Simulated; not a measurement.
# O6SrBa2Re, a composed functional: a self-consistent calculation at fixed positions

Program: an electronic-structure code (development build), plane waves with its own PAW datasets. The cell is a known structure type with other elements put in, then strained and with its atoms displaced. It was generated, and needn't be a real material.

## Input

Lengths are in Å, energies in eV and positions fractional. Keys for the starting density, mixing and convergence are left out.

```yaml
crystal:
  lattice:
    - [0.014765, 4.407623, 4.414547]
    - [4.373667, 0.095795, 4.333517]
    - [4.359972, 4.312897, 0.109491]
  atoms:
    - { symbol: O, position: [0.753047, 0.216766, 0.320238] }
    - { symbol: O, position: [0.239601, 0.728912, 0.270722] }
    - { symbol: O, position: [0.255007, 0.740428, 0.727486] }
    - { symbol: O, position: [0.750283, 0.25582, 0.77071] }
    - { symbol: O, position: [0.240874, 0.261123, 0.718774] }
    - { symbol: O, position: [0.785083, 0.749218, 0.250603] }
    - { symbol: Sr, position: [0.49014, 0.490932, 0.497793] }
    - { symbol: Ba, position: [0.249537, 0.254722, 0.234204] }
    - { symbol: Ba, position: [0.755077, 0.738584, 0.732135] }
    - { symbol: Re, position: [0.970766, 0.995855, 0.05952] }
kpoints:
  mp_grid: { grid: [4, 4, 4], shift: [0.0, 0.0, 0.5] }
magnetization:
  spin_polarized: false
scf:
  occupations: { method: gaussian, width: 0.0982 }
  lower_state_search: "off"
hamiltonian:
  pseudopotentials: { kind: paw }
  xc: { exchange: r2scan, correlation: pbe }
basis:
  ecutwfc: 500
```

## Result

- Free energy: -29776.3329 eV per cell, -2977.6333 eV per atom (its zero depends on the PAW datasets)
- Energy extrapolated to zero smearing: -29776.3109 eV per cell
- Valence electrons: 81
- k-points at the start of the run: 32
- Spin: not polarised

Electrons near each atom are the smooth valence density's integral over a sphere (radii in Å: O 0.95, Sr 1.40, Ba 1.40, Re 1.40). The spheres may overlap, only waves up to 11 Å⁻¹ are summed, and the values aren't ionic charges.

| Atom | Electrons |
|---|---|
| O 1 | 5.70 |
| O 2 | 5.69 |
| O 3 | 5.60 |
| O 4 | 5.59 |
| O 5 | 5.62 |
| O 6 | 5.70 |
| Sr 7 | 8.96 |
| Ba 8 | 7.31 |
| Ba 9 | 7.33 |
| Re 10 | 13.40 |

Long-wave Fourier components of the smooth valence density, as the integral over the cell of the density times exp(-iG·r), in electrons:

| h k l | d, Å | Re | Im |
|---|---|---|---|
| 1 1 1 | 5.085 | 5.87 | -2.76 |
| 1 0 0 | 5.062 | 6.10 | 1.33 |
| 0 1 0 | 4.936 | 3.00 | -0.07 |
| 0 0 1 | 4.915 | -1.01 | -3.56 |
| 0 1 1 | 4.359 | 16.2 | -4.66 |
| 1 1 0 | 4.316 | 16.6 | 6.15 |
| 1 0 1 | 4.309 | 15.8 | -3.09 |
| 2 1 1 | 3.119 | 11.7 | 2.26 |
| 1 2 1 | 3.077 | 10.8 | 0.30 |
| 1 1 2 | 3.065 | 10.5 | 1.96 |
| 1 -1 0 | 3.065 | 10.7 | 2.21 |
| 1 0 -1 | 3.057 | 10.0 | 5.70 |
| 0 1 -1 | 2.984 | 9.12 | 4.65 |
| 2 2 1 | 2.642 | 1.07 | -0.33 |

This state isn't known to be the ground state.
